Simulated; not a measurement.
# La6S8, a composed functional: a self-consistent calculation at fixed positions

Program: an electronic-structure code (development build), plane waves with its own PAW datasets. The cell is strained, with displaced atoms. It was generated, and needn't be a real material.

## Input

Lengths are in Å, energies in eV and positions fractional. Keys for the starting density, mixing and convergence are left out.

```yaml
crystal:
  lattice:
    - [-4.314239, 4.310131, 4.165229]
    - [4.399907, -4.318833, 4.259599]
    - [4.146578, 4.151172, -4.173931]
  atoms:
    - { symbol: La, position: [0.260226, 0.65139, 0.402592] }
    - { symbol: La, position: [0.391742, 0.262172, 0.634744] }
    - { symbol: La, position: [0.743203, 0.895013, 0.101197] }
    - { symbol: La, position: [0.110383, 0.732561, 0.898265] }
    - { symbol: La, position: [0.603099, 0.354731, 0.24607] }
    - { symbol: La, position: [0.863215, 0.116803, 0.759924] }
    - { symbol: S, position: [0.144603, 0.160237, 0.177264] }
    - { symbol: S, position: [0.875606, 0.526118, 0.011235] }
    - { symbol: S, position: [0.522976, 0.005634, 0.361677] }
    - { symbol: S, position: [0.959918, 0.829865, 0.475847] }
    - { symbol: S, position: [0.36257, 0.500374, 0.022701] }
    - { symbol: S, position: [0.661662, 0.623724, 0.683619] }
    - { symbol: S, position: [0.968422, 0.325025, 0.450511] }
    - { symbol: S, position: [0.50066, 0.005891, 0.864958] }
kpoints:
  mp_grid: { grid: [3, 3, 3], shift: [0.0, 0.5, 0.5] }
magnetization:
  spin_polarized: false
scf:
  occupations: { method: fermi_dirac }
  lower_state_search: "off"
hamiltonian:
  pseudopotentials: { kind: paw }
  xc: { exchange: r2scan, correlation: pbe }
basis:
  ecutwfc: 500
```

## Result

- Free energy: -44863.3090 eV per cell, -3204.5221 eV per atom (its zero depends on the PAW datasets)
- Energy extrapolated to zero smearing: -44863.1975 eV per cell
- Valence electrons: 114
- k-points at the start of the run: 14
- Spin: not polarised

Electrons near each atom are the smooth valence density's integral over a sphere (radii in Å: La 1.40, S 1.32). The spheres may overlap, only waves up to 11 Å⁻¹ are summed, and the values aren't ionic charges.

| Atom | Electrons |
|---|---|
| La 1 | 8.24 |
| La 2 | 8.28 |
| La 3 | 8.39 |
| La 4 | 8.35 |
| La 5 | 8.29 |
| La 6 | 8.23 |
| S 7 | 5.58 |
| S 8 | 5.65 |
| S 9 | 5.57 |
| S 10 | 5.44 |
| S 11 | 5.49 |
| S 12 | 5.65 |
| S 13 | 5.53 |
| S 14 | 5.63 |

Long-wave Fourier components of the smooth valence density, as its integral over the cell times exp(-iG·r), in electrons:

| h k l | d, Å | Re | Im |
|---|---|---|---|
| 1 -1 0 | 6.131 | -1.50 | -0.06 |
| 0 1 0 | 6.058 | 0.60 | -0.59 |
| 0 1 -1 | 5.972 | 2.23 | 2.87 |
| 1 0 0 | 5.963 | -1.58 | 3.79 |
| 1 0 -1 | 5.938 | 3.50 | 2.44 |
| 0 0 1 | 5.894 | 2.20 | -1.97 |
| 1 -1 -1 | 4.270 | -0.80 | -0.61 |
| 1 -1 1 | 4.228 | 1.67 | 1.69 |
| 1 1 -1 | 4.212 | -1.86 | 2.81 |
| 1 -2 0 | 3.545 | -0.71 | 13.0 |
| 1 -2 1 | 3.515 | -2.40 | -6.15 |
| 0 2 -1 | 3.497 | -0.34 | 2.81 |
| 2 -1 -1 | 3.494 | -3.14 | 5.80 |
| 2 -1 0 | 3.488 | -2.54 | 7.61 |

This state isn't known to be the ground state.
